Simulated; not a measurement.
# Pr4Fe8, PBE: a self-consistent calculation at fixed positions

Program: an electronic-structure code (development build), plane waves with its own PAW datasets. The cell is disordered. It was generated, and needn't be a real material.

## Input

Lengths are in Å, energies in eV and positions fractional. Keys for the starting density, mixing and convergence are left out.

```yaml
crystal:
  lattice:
    - [6.416213, -0.488005, -0.077552]
    - [0.045586, 6.148176, 0.626144]
    - [0.599763, 0.670369, 6.613577]
  atoms:
    - { symbol: Pr, position: [0.175202, 0.982839, 0.347164] }
    - { symbol: Pr, position: [0.771154, 0.9402, 0.892181] }
    - { symbol: Pr, position: [0.976406, 0.429997, 0.101211] }
    - { symbol: Pr, position: [0.677608, 0.695486, 0.377836] }
    - { symbol: Fe, position: [0.628211, 0.16323, 0.355507] }
    - { symbol: Fe, position: [0.985357, 0.651797, 0.67717] }
    - { symbol: Fe, position: [0.676993, 0.392485, 0.770265] }
    - { symbol: Fe, position: [0.365988, 0.963887, 0.728183] }
    - { symbol: Fe, position: [0.373627, 0.695937, 0.064672] }
    - { symbol: Fe, position: [0.993858, 0.287107, 0.576073] }
    - { symbol: Fe, position: [0.34622, 0.226819, 0.959943] }
    - { symbol: Fe, position: [0.349285, 0.57021, 0.702898] }
kpoints:
  mp_grid: { grid: [3, 3, 3], shift: [0.0, 0.0, 0.5] }
magnetization:
  spin_polarized: false
scf:
  occupations: { method: fermi_dirac }
  lower_state_search: "off"
hamiltonian:
  pseudopotentials: { kind: paw }
  xc: pbe
basis:
  ecutwfc: 420
```

## Result

- Free energy: -63570.3535 eV per cell, -5297.5295 eV per atom (its zero depends on the PAW datasets)
- Energy extrapolated to zero smearing: -63569.4150 eV per cell
- Valence electrons: 180
- k-points at the start of the run: 14
- Spin: not polarised

Electrons near each atom are the smooth valence density's integral over a sphere (radii in Å: Pr 1.40, Fe 1.40). The spheres may overlap, only waves up to 11 Å⁻¹ are summed, and the values aren't ionic charges.

| Atom | Electrons |
|---|---|
| Pr 1 | 10.51 |
| Pr 2 | 10.47 |
| Pr 3 | 10.51 |
| Pr 4 | 10.53 |
| Fe 5 | 15.19 |
| Fe 6 | 15.70 |
| Fe 7 | 15.61 |
| Fe 8 | 15.44 |
| Fe 9 | 15.35 |
| Fe 10 | 15.36 |
| Fe 11 | 15.48 |
| Fe 12 | 15.56 |

Long-wave Fourier components of the smooth valence density, as its integral over the cell times exp(-iG·r), in electrons:

| h k l | d, Å | Re | Im |
|---|---|---|---|
| 0 0 1 | 6.514 | -2.27 | 34.1 |
| 1 0 0 | 6.396 | -12.6 | -7.78 |
| 0 1 0 | 6.032 | -10.3 | -4.92 |
| 0 1 1 | 4.968 | -5.52 | -14.1 |
| 1 0 1 | 4.774 | -9.38 | -14.2 |
| 1 -1 0 | 4.588 | -24.0 | -3.50 |
| 1 0 -1 | 4.380 | -25.8 | -14.6 |
| 1 1 0 | 4.213 | -0.37 | -10.0 |
| 0 1 -1 | 4.030 | 0.13 | 19.0 |
| 1 -1 -1 | 3.932 | -0.53 | 8.52 |
| 1 1 1 | 3.914 | -4.82 | 9.04 |
| 1 -1 1 | 3.593 | 17.1 | -1.26 |
| 0 0 2 | 3.257 | -16.3 | -5.24 |
| 1 1 -1 | 3.252 | -1.68 | 6.92 |

This state isn't known to be the ground state.
